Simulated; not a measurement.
# La2O12C6H6, a composed functional: a self-consistent calculation at fixed positions

Program: an electronic-structure code (development build), plane waves with its own PAW datasets. The cell is a slab in vacuum. It was generated, and needn't be a real material.

## Input

Lengths are in Å, energies in eV and positions fractional. Keys for the starting density, mixing and convergence are left out.

```yaml
crystal:
  lattice:
    - [6.431085, 0.0, 0.0]
    - [-2.87343, -5.707784, 0.0]
    - [0.0, 0.0, 16.632902]
  atoms:
    - { symbol: La, position: [0.184382, 0.163805, 0.164075] }
    - { symbol: La, position: [0.430755, 0.392728, 0.38651] }
    - { symbol: O, position: [0.813097, 0.194898, 0.191501] }
    - { symbol: O, position: [0.063063, 0.418906, 0.4119] }
    - { symbol: O, position: [0.516374, 0.506996, 0.102044] }
    - { symbol: O, position: [0.759014, 0.732773, 0.324741] }
    - { symbol: O, position: [0.207632, 0.795167, 0.188414] }
    - { symbol: O, position: [0.463197, 0.027202, 0.41403] }
    - { symbol: O, position: [0.292623, 0.03528, 0.031923] }
    - { symbol: O, position: [0.540496, 0.258012, 0.256121] }
    - { symbol: O, position: [0.841675, 0.83703, 0.090796] }
    - { symbol: O, position: [0.097165, 0.064704, 0.311549] }
    - { symbol: O, position: [0.035534, 0.287077, 0.032412] }
    - { symbol: O, position: [0.281073, 0.517744, 0.255376] }
    - { symbol: C, position: [0.496642, 0.024741, 0.027615] }
    - { symbol: C, position: [0.740718, 0.254831, 0.250107] }
    - { symbol: C, position: [0.680982, 0.671252, 0.130152] }
    - { symbol: C, position: [0.930483, 0.895867, 0.35201] }
    - { symbol: C, position: [0.030566, 0.485799, 0.028765] }
    - { symbol: C, position: [0.273343, 0.716743, 0.249515] }
    - { symbol: H, position: [0.606097, 0.082074, 0.078844] }
    - { symbol: H, position: [0.851998, 0.309293, 0.30376] }
    - { symbol: H, position: [0.695051, 0.682421, 0.1955] }
    - { symbol: H, position: [0.956363, 0.913203, 0.41881] }
    - { symbol: H, position: [0.081493, 0.595859, 0.081707] }
    - { symbol: H, position: [0.340848, 0.821741, 0.302637] }
kpoints:
  mp_grid: { grid: [3, 3, 1], shift: [0.5, 0.0, 0.0] }
magnetization:
  spin_polarized: false
scf:
  occupations: { method: fermi_dirac }
  lower_state_search: "off"
hamiltonian:
  pseudopotentials: { kind: paw }
  xc:
    exchange: { pbe: { weight: 1.0, kappa: 1.111, mu: 0.2433 } }
    correlation: pbesol
basis:
  ecutwfc: 420
```

## Result

- Free energy: -21054.8047 eV per cell, -809.8002 eV per atom (its zero depends on the PAW datasets)
- Energy extrapolated to zero smearing: -21054.4936 eV per cell
- Valence electrons: 124
- k-points at the start of the run: 5
- Spin: not polarised

Electrons near each atom are the smooth valence density's integral over a sphere (radii in Å: La 1.40, O 0.95, C 1.06, H 0.66). The spheres may overlap, only waves up to 11 Å⁻¹ are summed, and the values aren't ionic charges.

| Atom | Electrons |
|---|---|
| La 1 | 8.13 |
| La 2 | 8.12 |
| O 3 | 6.03 |
| O 4 | 5.33 |
| O 5 | 6.07 |
| O 6 | 6.04 |
| O 7 | 5.92 |
| O 8 | 5.34 |
| O 9 | 5.70 |
| O 10 | 5.94 |
| O 11 | 5.93 |
| O 12 | 5.92 |
| O 13 | 5.76 |
| O 14 | 5.92 |
| C 15 | 4.15 |
| C 16 | 5.61 |
| C 17 | 5.79 |
| C 18 | 5.51 |
| C 19 | 4.34 |
| C 20 | 5.31 |
| H 21 | 0.89 |
| H 22 | 0.87 |
| H 23 | 0.90 |
| H 24 | 0.85 |
| H 25 | 0.85 |
| H 26 | 0.90 |

Long-wave Fourier components of the smooth valence density, as its integral over the cell times exp(-iG·r), in electrons:

| h k l | d, Å | Re | Im |
|---|---|---|---|
| 0 0 1 | 16.633 | 16.3 | -84.3 |
| 0 0 2 | 8.316 | -13.0 | -5.08 |
| 1 0 0 | 5.744 | 0.81 | -12.4 |
| 0 1 0 | 5.708 | 3.10 | -13.1 |
| 0 0 3 | 5.544 | 12.3 | -17.3 |
| 1 -1 0 | 5.458 | 10.6 | -1.74 |
| 1 0 1 | 5.430 | -1.49 | -0.16 |
| 1 0 -1 | 5.430 | 11.6 | -1.29 |
| 0 1 1 | 5.399 | -2.52 | -0.68 |
| 0 1 -1 | 5.399 | 11.2 | 0.56 |
| 1 -1 1 | 5.186 | -1.46 | -9.99 |
| 1 -1 -1 | 5.186 | 1.81 | 10.5 |
| 1 0 2 | 4.726 | 3.65 | -3.88 |
| 1 0 -2 | 4.726 | -0.31 | 1.47 |

This state isn't known to be the ground state.
